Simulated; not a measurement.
# Se6Re4, PBE: a self-consistent calculation at fixed positions

Program: an electronic-structure code (development build), plane waves with its own PAW datasets. The cell is a known structure type with other elements put in, then strained and with its atoms displaced. It was generated, and needn't be a real material.

## Input

Lengths are in Å, energies in eV and positions fractional. Keys for the starting density, mixing and convergence are left out.

```yaml
crystal:
  lattice:
    - [0.103341, 6.629059, 0.217646]
    - [5.673001, -3.224855, -0.082458]
    - [3.678055, -0.144643, -6.600804]
  atoms:
    - { symbol: Se, position: [0.721078, 0.282522, 0.023661] }
    - { symbol: Se, position: [0.585267, 0.310547, 0.55037] }
    - { symbol: Se, position: [0.07547, 0.988878, 0.992964] }
    - { symbol: Se, position: [0.909019, 0.981312, 0.491602] }
    - { symbol: Se, position: [0.438626, 0.691586, 0.982564] }
    - { symbol: Se, position: [0.205119, 0.659408, 0.483176] }
    - { symbol: Re, position: [0.453842, 0.085822, 0.881273] }
    - { symbol: Re, position: [0.631623, 0.124266, 0.368525] }
    - { symbol: Re, position: [0.146166, 0.421379, 0.869941] }
    - { symbol: Re, position: [0.247927, 0.358626, 0.418255] }
kpoints:
  mp_grid: { grid: [3, 4, 3], shift: [0.0, 0.0, 0.0] }
magnetization:
  spin_polarized: false
scf:
  occupations: { method: fermi_dirac }
  lower_state_search: "off"
hamiltonian:
  pseudopotentials: { kind: paw }
  xc: pbe
basis:
  ecutwfc: 420
```

## Result

- Free energy: -76279.0778 eV per cell, -7627.9078 eV per atom (its zero depends on the PAW datasets)
- Energy extrapolated to zero smearing: -76278.8980 eV per cell
- Valence electrons: 156
- k-points at the start of the run: 19
- Spin: not polarised

Electrons near each atom are the smooth valence density's integral over a sphere (radii in Å: Se 1.40, Re 1.40). The spheres may overlap, only waves up to 11 Å⁻¹ are summed, and the values aren't ionic charges.

| Atom | Electrons |
|---|---|
| Se 1 | 15.55 |
| Se 2 | 15.62 |
| Se 3 | 15.22 |
| Se 4 | 15.29 |
| Se 5 | 15.32 |
| Se 6 | 15.11 |
| Re 7 | 14.24 |
| Re 8 | 13.72 |
| Re 9 | 13.62 |
| Re 10 | 13.66 |

Long-wave Fourier components of the smooth valence density, as its integral over the cell times exp(-iG·r), in electrons:

| h k l | d, Å | Re | Im |
|---|---|---|---|
| 0 0 1 | 6.607 | -1.12 | 4.65 |
| 1 0 0 | 5.674 | -12.0 | -13.3 |
| 0 1 1 | 5.462 | 5.22 | 0.54 |
| 1 -1 0 | 5.379 | -17.2 | 9.20 |
| 0 1 0 | 5.007 | 7.84 | -28.5 |
| 1 -1 -1 | 5.004 | -9.86 | -0.94 |
| 1 0 1 | 4.867 | 4.22 | -5.34 |
| 1 0 -1 | 3.901 | -13.0 | -1.20 |
| 0 1 2 | 3.702 | 13.1 | 4.29 |
| 1 -1 1 | 3.652 | -0.44 | -0.51 |
| 1 1 1 | 3.348 | 3.89 | -50.4 |
| 1 -1 -2 | 3.313 | 20.2 | 8.97 |
| 2 -1 0 | 3.308 | 52.0 | 1.05 |
| 0 0 2 | 3.304 | 69.7 | 31.7 |

This state isn't known to be the ground state.
